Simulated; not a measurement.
# AlLa, PBE: a self-consistent calculation at fixed positions

Program: an electronic-structure code (development build), plane waves with its own PAW datasets. The cell is a known structure type with other elements put in, then strained and with its atoms displaced. It was generated, and needn't be a real material.

## Input

Lengths are in Å, energies in eV and positions fractional. Keys for the starting density, mixing and convergence are left out.

```yaml
crystal:
  lattice:
    - [3.746637, 0.020325, 0.007459]
    - [0.020325, 3.718112, -0.004124]
    - [0.007459, -0.004124, 3.75515]
  atoms:
    - { symbol: Al, position: [0.918502, 0.052222, 0.921241] }
    - { symbol: La, position: [0.44152, 0.489717, 0.55643] }
kpoints:
  mp_grid: { grid: [5, 5, 5], shift: [0.5, 0.5, 0.5] }
magnetization:
  spin_polarized: false
scf:
  occupations: { method: fermi_dirac }
  lower_state_search: "off"
hamiltonian:
  pseudopotentials: { kind: paw }
  xc: pbe
basis:
  ecutwfc: 420
```

## Result

- Free energy: -6787.6851 eV per cell, -3393.8425 eV per atom (its zero depends on the PAW datasets)
- Energy extrapolated to zero smearing: -6787.6728 eV per cell
- Valence electrons: 14
- k-points at the start of the run: 63
- Spin: not polarised

Electrons near each atom are the smooth valence density's integral over a sphere (radii in Å: Al 1.40, La 1.40). The spheres may overlap, only waves up to 11 Å⁻¹ are summed, and the values aren't ionic charges.

| Atom | Electrons |
|---|---|
| Al 1 | 2.07 |
| La 2 | 8.35 |

Long-wave Fourier components of the smooth valence density, as its integral over the cell times exp(-iG·r), in electrons:

| h k l | d, Å | Re | Im |
|---|---|---|---|
| 0 0 1 | 3.755 | -4.25 | 2.53 |
| 1 0 0 | 3.746 | -4.23 | -1.44 |
| 0 1 0 | 3.718 | -4.47 | -0.74 |
| 1 0 1 | 2.658 | 3.21 | 0.26 |
| 1 1 0 | 2.654 | 3.01 | 1.32 |
| 1 0 -1 | 2.647 | 2.55 | 2.03 |
| 0 1 -1 | 2.645 | 2.95 | 1.06 |
| 0 1 1 | 2.639 | 3.18 | -0.84 |
| 1 -1 0 | 2.625 | 2.98 | 1.06 |
| 1 1 1 | 2.168 | -2.04 | -0.23 |
| 1 1 -1 | 2.166 | -1.53 | -1.35 |
| 1 -1 1 | 2.156 | -2.00 | -0.06 |
| 1 -1 -1 | 2.147 | -1.61 | -1.19 |
| 0 0 2 | 1.878 | 0.76 | -0.82 |

This state isn't known to be the ground state.
